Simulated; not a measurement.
# F10Ni2, r2SCAN: a self-consistent calculation at fixed positions

Program: an electronic-structure code (development build), plane waves with its own PAW datasets. The cell is a known structure type with other elements put in, then strained and with its atoms displaced. It was generated, and needn't be a real material.

## Input

Lengths are in Å, energies in eV and positions fractional. Keys for the starting density, mixing and convergence are left out.

```yaml
crystal:
  lattice:
    - [3.76291, -0.024691, 0.034527]
    - [1.924473, -6.533117, 0.033145]
    - [-0.048214, 0.012729, -5.196186]
  atoms:
    - { symbol: F, position: [0.128929, 0.718618, 0.246895] }
    - { symbol: F, position: [0.867253, 0.283638, 0.738232] }
    - { symbol: Ni, position: [0.416426, 0.182924, 0.285999] }
    - { symbol: Ni, position: [0.57473, 0.826074, 0.792693] }
    - { symbol: F, position: [0.279234, 0.390369, 0.493447] }
    - { symbol: F, position: [0.696557, 0.603287, 0.980661] }
    - { symbol: F, position: [0.284388, 0.353316, 0.998234] }
    - { symbol: F, position: [0.722518, 0.658271, 0.518371] }
    - { symbol: F, position: [0.513141, 0.937068, 0.078948] }
    - { symbol: F, position: [0.46572, 0.043827, 0.572189] }
    - { symbol: F, position: [0.915509, 0.152184, 0.313578] }
    - { symbol: F, position: [0.07294, 0.848357, 0.802388] }
kpoints:
  mp_grid: { grid: [5, 3, 4], shift: [0.5, 0.0, 0.0] }
magnetization:
  spin_polarized: false
scf:
  occupations: { method: fermi_dirac }
  lower_state_search: "off"
hamiltonian:
  pseudopotentials: { kind: paw }
  xc: r2scan
basis:
  ecutwfc: 500
```

## Result

- Free energy: -19769.6872 eV per cell, -1647.4739 eV per atom (its zero depends on the PAW datasets)
- Energy extrapolated to zero smearing: -19769.4233 eV per cell
- Valence electrons: 106
- k-points at the start of the run: 31
- Spin: not polarised

Electrons near each atom are the smooth valence density's integral over a sphere (radii in Å: F 0.96, Ni 1.38). The spheres may overlap, only waves up to 11 Å⁻¹ are summed, and the values aren't ionic charges.

| Atom | Electrons |
|---|---|
| F 1 | 6.36 |
| F 2 | 6.36 |
| Ni 3 | 18.94 |
| Ni 4 | 19.56 |
| F 5 | 6.59 |
| F 6 | 6.58 |
| F 7 | 6.52 |
| F 8 | 6.55 |
| F 9 | 6.82 |
| F 10 | 6.79 |
| F 11 | 6.68 |
| F 12 | 6.69 |

Long-wave Fourier components of the smooth valence density, as its integral over the cell times exp(-iG·r), in electrons:

| h k l | d, Å | Re | Im |
|---|---|---|---|
| 0 1 0 | 6.520 | 13.7 | 0.45 |
| 0 0 1 | 5.196 | -0.27 | 1.07 |
| 0 1 -1 | 4.073 | 22.0 | 12.0 |
| 0 1 1 | 4.054 | -23.1 | 11.5 |
| 1 1 0 | 3.627 | -29.9 | -1.01 |
| 1 0 0 | 3.602 | -23.5 | -1.17 |
| 0 2 0 | 3.260 | -23.4 | 2.53 |
| 1 1 -1 | 3.001 | -18.8 | -5.04 |
| 1 0 -1 | 2.983 | 14.0 | 2.17 |
| 1 1 1 | 2.948 | 20.0 | -5.77 |
| 1 0 1 | 2.938 | -17.8 | 2.00 |
| 1 2 0 | 2.863 | 7.12 | -1.64 |
| 1 -1 0 | 2.826 | 2.30 | 0.47 |
| 0 2 -1 | 2.767 | 28.7 | 12.1 |

This state isn't known to be the ground state.
